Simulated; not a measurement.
# Sr2Ag2BiTl, r2SCAN: a self-consistent calculation at fixed positions

Program: an electronic-structure code (development build), plane waves with its own PAW datasets. The cell is a crystal's, with a point defect. It was generated, and needn't be a real material.

## Input

Lengths are in Å, energies in eV and positions fractional. Keys for the starting density, mixing and convergence are left out.

```yaml
crystal:
  lattice:
    - [4.815215, 0.189325, 0.055728]
    - [-2.243647, 4.142453, 0.01397]
    - [0.096917, 0.08401, 8.476709]
  atoms:
    - { symbol: Sr, position: [0.995633, 0.004545, 0.002561] }
    - { symbol: Sr, position: [0.99561, 0.994175, 0.492837] }
    - { symbol: Ag, position: [0.330129, 0.674756, 0.249597] }
    - { symbol: Ag, position: [0.659463, 0.348326, 0.745613] }
    - { symbol: Bi, position: [0.345989, 0.661908, 0.748487] }
    - { symbol: Tl, position: [0.656126, 0.32364, 0.258336] }
kpoints:
  mp_grid: { grid: [4, 4, 2], shift: [0.5, 0.5, 0.5] }
magnetization:
  spin_polarized: false
scf:
  occupations: { method: methfessel_paxton, width: 0.1973 }
  lower_state_search: "off"
hamiltonian:
  pseudopotentials: { kind: paw }
  xc: r2scan
basis:
  ecutwfc: 500
```

## Result

- Free energy: -46190.2421 eV per cell, -7698.3737 eV per atom (its zero depends on the PAW datasets)
- Energy extrapolated to zero smearing: -46190.2318 eV per cell
- Valence electrons: 86
- k-points at the start of the run: 16
- Spin: not polarised

Electrons near each atom are the smooth valence density's integral over a sphere (radii in Å: Sr 1.40, Ag 1.40, Bi 1.40, Tl 1.40). The spheres may overlap, only waves up to 11 Å⁻¹ are summed, and the values aren't ionic charges.

| Atom | Electrons |
|---|---|
| Sr 1 | 7.99 |
| Sr 2 | 8.01 |
| Ag 3 | 18.12 |
| Ag 4 | 18.18 |
| Bi 5 | 13.05 |
| Tl 6 | 11.43 |

Long-wave Fourier components of the smooth valence density, as its integral over the cell times exp(-iG·r), in electrons:

| h k l | d, Å | Re | Im |
|---|---|---|---|
| 0 0 1 | 8.474 | -1.20 | 1.22 |
| 1 0 0 | 4.323 | -14.2 | -1.32 |
| 0 0 2 | 4.237 | -37.9 | 0.23 |
| 0 1 0 | 4.227 | -12.9 | 2.05 |
| 1 -1 0 | 4.044 | -10.4 | 0.50 |
| 1 0 1 | 3.897 | -9.27 | -2.77 |
| 0 1 1 | 3.811 | 9.25 | -3.25 |
| 1 0 -1 | 3.806 | 10.3 | 1.35 |
| 0 1 -1 | 3.755 | -8.32 | 3.83 |
| 1 -1 1 | 3.663 | 9.49 | 3.64 |
| 1 -1 -1 | 3.636 | -8.73 | -1.51 |
| 1 0 2 | 3.071 | 30.8 | 1.87 |
| 0 1 2 | 3.020 | 29.9 | -1.03 |
| 1 0 -2 | 2.983 | 30.4 | 1.07 |

This state isn't known to be the ground state.
